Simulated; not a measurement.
# MnBr2O2H4, revPBE +U: a self-consistent calculation at fixed positions

Program: an electronic-structure code (development build), plane waves with its own PAW datasets. The cell is a known structure type with other elements put in, then strained and with its atoms displaced. It was generated, and needn't be a real material.

## Input

Lengths are in Å, energies in eV and positions fractional. Keys for the starting density, mixing and convergence are left out.

```yaml
crystal:
  lattice:
    - [3.725344, 4.453587, 0.097029]
    - [3.847329, -4.556289, -0.142628]
    - [0.591138, -0.107083, -3.896639]
  atoms:
    - { symbol: Mn, position: [5.7e-05, 0.997545, 0.000944], spin: -0.25 }
    - { symbol: Br, position: [0.234362, 0.24222, 0.462952] }
    - { symbol: Br, position: [0.756336, 0.766738, 0.555281] }
    - { symbol: O, position: [0.252235, 0.761966, 0.990821] }
    - { symbol: O, position: [0.758317, 0.241602, 0.99663] }
    - { symbol: H, position: [0.408282, 0.79045, 0.877889] }
    - { symbol: H, position: [0.220414, 0.590127, 0.118574] }
    - { symbol: H, position: [0.589023, 0.220893, 0.122806] }
    - { symbol: H, position: [0.785963, 0.402968, 0.898001] }
kpoints:
  mp_grid: { grid: [3, 3, 5], shift: [0.5, 0.5, 0.0] }
magnetization:
  spin_polarized: true
scf:
  occupations: { method: fermi_dirac }
hamiltonian:
  pseudopotentials: { kind: paw }
  xc: revpbe
  hubbard:
    projectors: all-electron-ortho-atomic
    sites: [{ species: Mn, l: d, u_eff: 5.78 }]
basis:
  ecutwfc: 420
```

## Result

- Free energy: -10681.2637 eV per cell, -1186.8071 eV per atom (its zero depends on the PAW datasets)
- Energy extrapolated to zero smearing: -10681.2637 eV per cell
- Valence electrons: 45
- k-points at the start of the run: 23
- Spin: collinear
- Total spin moment of the cell: about -5.0 μB

Electrons near each atom are the smooth valence density's integral over a sphere (radii in Å: Mn 1.40, Br 1.40, O 0.95, H 0.66). The spheres may overlap, only waves up to 11 Å⁻¹ are summed, and the values aren't ionic charges. The spin moments are the program's own, from other spheres that don't overlap.

| Atom | Electrons | Spin moment, μB |
|---|---|---|
| Mn 1 | 13.85 | -4.28 |
| Br 2 | 6.17 | -0.02 |
| Br 3 | 6.18 | -0.02 |
| O 4 | 5.96 | -0.01 |
| O 5 | 5.95 | -0.01 |
| H 6 | 1.06 | 0.00 |
| H 7 | 0.84 | 0.00 |
| H 8 | 0.85 | 0.00 |
| H 9 | 1.05 | 0.00 |

Eigenvalues of the Hubbard occupation matrices (spin up; spin down):

- Mn 1 3d: 0.01 0.01 0.02 0.07 0.08; 0.99 1.00 1.00 1.00 1.00

Long-wave Fourier components of the smooth valence density, as its integral over the cell times exp(-iG·r), in electrons:

| h k l | d, Å | Re | Im |
|---|---|---|---|
| 0 1 0 | 5.806 | 13.8 | 0.14 |
| 1 0 0 | 5.699 | 13.1 | 0.00 |
| 1 -1 0 | 4.499 | 9.16 | 0.59 |
| 0 0 1 | 3.889 | 15.5 | 0.76 |
| 1 1 0 | 3.740 | 14.5 | -0.29 |
| 0 1 1 | 3.489 | 7.96 | 0.37 |
| 1 0 1 | 3.348 | 8.00 | 0.03 |
| 1 0 -1 | 3.092 | 11.6 | 0.17 |
| 0 1 -1 | 3.023 | 12.1 | 0.13 |
| 1 -1 -1 | 3.021 | -5.32 | -0.20 |
| 1 1 1 | 2.932 | 25.6 | -0.31 |
| 0 2 0 | 2.903 | -4.64 | 0.90 |
| 1 -1 1 | 2.869 | -4.79 | -0.40 |
| 2 0 0 | 2.850 | -4.44 | 0.33 |

This state isn't known to be the ground state.
